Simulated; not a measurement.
# La4CuLiO8, r2SCAN: a self-consistent calculation at fixed positions

Program: an electronic-structure code (development build), plane waves with its own PAW datasets. The cell is strained, with displaced atoms. It was generated, and needn't be a real material.

## Input

Lengths are in Å, energies in eV and positions fractional. Keys for the starting density, mixing and convergence are left out.

```yaml
crystal:
  lattice:
    - [-5.219644, -0.001894, 0.000117]
    - [-0.001894, -5.219813, 0.006988]
    - [0.000801, 2.601154, 6.546649]
  atoms:
    - { symbol: La, position: [0.999279, 0.361331, 0.724623] }
    - { symbol: La, position: [0.992613, 0.622861, 0.275761] }
    - { symbol: La, position: [0.499268, 0.867787, 0.721628] }
    - { symbol: La, position: [0.487332, 0.127698, 0.273826] }
    - { symbol: Cu, position: [0.984096, 0.007826, 0.010422] }
    - { symbol: Li, position: [0.487154, 0.497759, 0.987324] }
    - { symbol: O, position: [0.753114, 0.760753, 0.995919] }
    - { symbol: O, position: [0.233174, 0.256182, 0.013587] }
    - { symbol: O, position: [0.751155, 0.231783, 0.995859] }
    - { symbol: O, position: [0.263469, 0.768933, 0.000698] }
    - { symbol: O, position: [0.99597, 0.188284, 0.366138] }
    - { symbol: O, position: [0.002629, 0.820524, 0.631555] }
    - { symbol: O, position: [0.488403, 0.66907, 0.363645] }
    - { symbol: O, position: [0.520709, 0.323254, 0.63562] }
kpoints:
  mp_grid: { grid: [4, 4, 3], shift: [0.0, 0.0, 0.0] }
magnetization:
  spin_polarized: false
scf:
  occupations: { method: tetrahedron }
  lower_state_search: "off"
hamiltonian:
  pseudopotentials: { kind: paw }
  xc: r2scan
basis:
  ecutwfc: 500
```

## Result

- Free energy: -36464.8497 eV per cell, -2604.6321 eV per atom (its zero depends on the PAW datasets)
- Valence electrons: 114
- k-points at the start of the run: 26
- Spin: not polarised

Electrons near each atom are the smooth valence density's integral over a sphere (radii in Å: La 1.40, Cu 1.40, Li 1.40, O 0.95). The spheres may overlap, only waves up to 11 Å⁻¹ are summed, and the values aren't ionic charges.

| Atom | Electrons |
|---|---|
| La 1 | 8.22 |
| La 2 | 8.25 |
| La 3 | 8.24 |
| La 4 | 8.25 |
| Cu 5 | 20.50 |
| Li 6 | 4.28 |
| O 7 | 5.80 |
| O 8 | 5.77 |
| O 9 | 5.82 |
| O 10 | 5.76 |
| O 11 | 5.69 |
| O 12 | 5.68 |
| O 13 | 5.68 |
| O 14 | 5.68 |

Long-wave Fourier components of the smooth valence density, as the integral over the cell of the density times exp(-iG·r), in electrons:

| h k l | d, Å | Re | Im |
|---|---|---|---|
| 0 0 1 | 6.550 | 22.3 | -1.29 |
| 1 0 0 | 5.220 | 14.8 | 1.65 |
| 0 1 0 | 4.854 | 15.2 | -1.43 |
| 0 1 -1 | 4.845 | 16.7 | -0.30 |
| 1 0 1 | 4.082 | 12.4 | -0.01 |
| 1 0 -1 | 4.082 | 15.3 | 2.49 |
| 1 1 0 | 3.556 | 12.6 | -0.46 |
| 1 -1 0 | 3.553 | 11.1 | 3.72 |
| 1 1 -1 | 3.552 | 11.7 | 0.16 |
| 1 -1 1 | 3.550 | 13.1 | 2.41 |
| 0 1 1 | 3.354 | 14.0 | -1.23 |
| 0 1 -2 | 3.345 | 14.9 | 2.64 |
| 0 0 2 | 3.275 | 16.1 | -2.24 |
| 1 1 1 | 2.822 | 10.2 | 1.16 |

This state isn't known to be the ground state.
